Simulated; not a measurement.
# Si2Pt2Th, HSE06: a self-consistent calculation at fixed positions

Program: an electronic-structure code (development build), plane waves with its own PAW datasets. The cell matches entry 1538199 of the Crystallography Open Database, at 0.976 times its volume per atom.

## Input

Lengths are in Å, energies in eV and positions fractional. Keys for the starting density, mixing and convergence are left out.

```yaml
crystal:
  lattice:
    - [0.0, 4.220752, 0.0]
    - [4.220752, 0.0, 0.0]
    - [2.110376, 2.110376, -4.852709]
  atoms:
    - { symbol: Si, position: [0.375, 0.375, 0.25] }
    - { symbol: Si, position: [0.625, 0.625, 0.75] }
    - { symbol: Pt, position: [0.75, 0.25, 0.5] }
    - { symbol: Pt, position: [0.25, 0.75, 0.5] }
    - { symbol: Th, position: [0.0, 0.0, 0.0] }
kpoints:
  mp_grid: { grid: [3, 3, 3], shift: [0, 0, 0] }
magnetization:
  spin_polarized: false
scf:
  occupations: { method: fermi_dirac }
hamiltonian:
  pseudopotentials: { kind: paw }
  xc: hse06
basis:
  ecutwfc: 420
```

## Result

The hybrid ran on the mesh above. Its free energy and density were then corrected to a 5×5×4 mesh, by adding the change that a PBE run showed between the two meshes.

- Free energy: -39564.6159 eV per cell, -7912.9232 eV per atom (its zero depends on the PAW datasets)
- Valence electrons: 56
- k-points at the start of the run: 6
- Spin: not polarised

Electrons near each atom are the smooth valence density's integral over a sphere (radii in Å: Si 1.40, Pt 1.40, Th 1.40). The spheres may overlap, only waves up to 11 Å⁻¹ are summed, and the values aren't ionic charges.

| Atom | Electrons |
|---|---|
| Si 1 | 3.91 |
| Si 2 | 3.91 |
| Pt 3 | 17.38 |
| Pt 4 | 17.38 |
| Th 5 | 8.48 |

Long-wave Fourier components of the smooth valence density, as its integral over the cell times exp(-iG·r), in electrons:

| h k l | d, Å | Re | Im |
|---|---|---|---|
| 0 0 1 | 4.853 | -21.9 | 0.00 |
| 0 1 0 | 3.871 | 3.12 | 0.00 |
| 0 1 1 | 3.871 | 3.12 | 0.00 |
| 1 0 0 | 3.871 | 3.12 | 0.00 |
| 1 0 1 | 3.871 | 3.12 | 0.00 |
| 1 1 1 | 2.985 | -16.0 | 0.00 |
| 1 -1 0 | 2.985 | -16.0 | 0.00 |
| 0 1 2 | 2.568 | 3.36 | 0.00 |
| 0 1 -1 | 2.568 | 3.35 | 0.00 |
| 1 0 2 | 2.568 | 3.36 | 0.00 |
| 1 0 -1 | 2.568 | 3.35 | 0.00 |
| 1 1 0 | 2.542 | 20.7 | 0.00 |
| 1 1 2 | 2.542 | 20.7 | 0.00 |
| 1 -1 1 | 2.542 | 20.7 | 0.00 |

This state isn't known to be the ground state.
